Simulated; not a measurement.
# Pr3Ge6Ca4, PBE: a self-consistent calculation at fixed positions

Program: an electronic-structure code (development build), plane waves with its own PAW datasets. The cell is a crystal's, with a point defect. It was generated, and needn't be a real material.

## Input

Lengths are in Å, energies in eV and positions fractional. Keys for the starting density, mixing and convergence are left out.

```yaml
crystal:
  lattice:
    - [4.721857, -0.050468, 0.126683]
    - [2.46726, -10.143264, -0.084853]
    - [-0.197052, -0.109407, -7.529211]
  atoms:
    - { symbol: Pr, position: [0.459124, 0.09153, 0.758093] }
    - { symbol: Pr, position: [0.55499, 0.890427, 0.228064] }
    - { symbol: Pr, position: [0.331523, 0.335832, 0.239104] }
    - { symbol: Ge, position: [0.081577, 0.880756, 0.917425] }
    - { symbol: Ge, position: [0.94142, 0.134546, 0.434657] }
    - { symbol: Ge, position: [0.939283, 0.127844, 0.057092] }
    - { symbol: Ge, position: [0.043921, 0.894466, 0.569752] }
    - { symbol: Ge, position: [0.288507, 0.430067, 0.758544] }
    - { symbol: Ge, position: [0.686296, 0.542594, 0.241051] }
    - { symbol: Ca, position: [0.177059, 0.633381, 0.440988] }
    - { symbol: Ca, position: [0.78698, 0.384431, 0.94076] }
    - { symbol: Ca, position: [0.799816, 0.383133, 0.564037] }
    - { symbol: Ca, position: [0.169823, 0.614716, 0.04788] }
kpoints:
  mp_grid: { grid: [4, 2, 3], shift: [0.0, 0.0, 0.5] }
magnetization:
  spin_polarized: false
scf:
  occupations: { method: gaussian, width: 0.028 }
  lower_state_search: "off"
hamiltonian:
  pseudopotentials: { kind: paw }
  xc: pbe
basis:
  ecutwfc: 420
```

## Result

- Free energy: -53842.1268 eV per cell, -4141.7021 eV per atom (its zero depends on the PAW datasets)
- Energy extrapolated to zero smearing: -53842.1081 eV per cell
- Valence electrons: 163
- k-points at the start of the run: 14
- Spin: not polarised

Electrons near each atom are the smooth valence density's integral over a sphere (radii in Å: Pr 1.40, Ge 1.40, Ca 1.40). The spheres may overlap, only waves up to 11 Å⁻¹ are summed, and the values aren't ionic charges.

| Atom | Electrons |
|---|---|
| Pr 1 | 10.29 |
| Pr 2 | 10.30 |
| Pr 3 | 10.43 |
| Ge 4 | 12.86 |
| Ge 5 | 12.83 |
| Ge 6 | 12.83 |
| Ge 7 | 12.87 |
| Ge 8 | 13.11 |
| Ge 9 | 13.17 |
| Ca 10 | 8.55 |
| Ca 11 | 8.79 |
| Ca 12 | 8.68 |
| Ca 13 | 8.63 |

Long-wave Fourier components of the smooth valence density, as its integral over the cell times exp(-iG·r), in electrons:

| h k l | d, Å | Re | Im |
|---|---|---|---|
| 0 1 0 | 10.113 | -0.62 | -13.0 |
| 0 0 1 | 7.519 | 4.40 | -7.82 |
| 0 1 1 | 6.122 | 4.03 | 8.30 |
| 0 1 -1 | 5.949 | -6.99 | -8.30 |
| 0 2 0 | 5.056 | 23.2 | 11.8 |
| 1 1 0 | 4.616 | 32.9 | 5.00 |
| 1 0 0 | 4.570 | 25.8 | -6.59 |
| 0 2 1 | 4.255 | -19.3 | 6.72 |
| 0 2 -1 | 4.139 | 23.0 | -4.91 |
| 1 1 -1 | 4.016 | 16.6 | -3.41 |
| 1 0 -1 | 4.011 | -20.4 | -7.88 |
| 1 2 0 | 3.906 | 0.62 | -2.27 |
| 1 1 1 | 3.856 | -19.6 | 2.60 |
| 1 -1 0 | 3.825 | 6.09 | -0.95 |

This state isn't known to be the ground state.
